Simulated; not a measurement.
# BH, a composed functional: a self-consistent calculation at fixed positions

Program: an electronic-structure code (development build), plane waves with its own PAW datasets. The system is an isolated atom, molecule or cluster in a periodic box.

## Input

Lengths are in Å, energies in eV and positions fractional. Keys for the starting density, mixing and convergence are left out.

```yaml
crystal:
  lattice:
    - [11.030157, 0.0, 0.0]
    - [0.0, 11.597277, 0.0]
    - [0.0, 0.0, 10.423708]
  atoms:
    - { symbol: B, position: [0.514642395, 0.549770184, 0.508631164], spin: 2.0 }
    - { symbol: H, position: [0.485357605, 0.450229816, 0.491368836] }
kpoints:
  mp_grid: { grid: [1, 1, 1], shift: [0.0, 0.0, 0.0] }
magnetization:
  spin_polarized: true
scf:
  occupations: { method: fermi_dirac, width: 0.0271 }
hamiltonian:
  pseudopotentials: { kind: paw }
  xc: { exchange: r2scan, correlation: pbe }
basis:
  ecutwfc: 500
```

## Result

- Free energy: -167.6731 eV per cell, -83.8365 eV per atom (its zero depends on the PAW datasets)
- Energy extrapolated to zero smearing: -167.6731 eV per cell
- Valence electrons: 4
- k-points at the start of the run: 1
- Spin: collinear, with every site's spin moment under 0.01 μB

Electrons near each atom are the smooth valence density's integral over a sphere (radii in Å: B 1.15, H 0.66). The spheres may overlap, only waves up to 11 Å⁻¹ are summed, and the values aren't ionic charges.

| Atom | Electrons |
|---|---|
| B 1 | 2.27 |
| H 2 | 0.81 |

Long-wave Fourier components of the smooth valence density, as its integral over the cell times exp(-iG·r), in electrons:

| h k l | d, Å | Re | Im |
|---|---|---|---|
| 0 1 0 | 11.597 | -3.52 | 0.69 |
| 1 0 0 | 11.030 | -3.76 | 0.21 |
| 0 0 1 | 10.424 | -3.75 | 0.12 |
| 1 1 0 | 7.992 | 3.16 | -0.79 |
| 1 -1 0 | 7.992 | 3.48 | 0.46 |
| 0 1 1 | 7.753 | 3.21 | -0.71 |
| 0 1 -1 | 7.753 | 3.40 | -0.52 |
| 1 0 1 | 7.576 | 3.52 | -0.30 |
| 1 0 -1 | 7.576 | 3.54 | -0.08 |
| 1 1 1 | 6.343 | -2.87 | 0.79 |
| 1 1 -1 | 6.343 | -3.07 | 0.62 |
| 1 -1 1 | 6.343 | -3.35 | -0.32 |
| 1 -1 -1 | 6.343 | -3.19 | -0.50 |
| 0 2 0 | 5.799 | 2.37 | -0.93 |

This state isn't known to be the ground state.
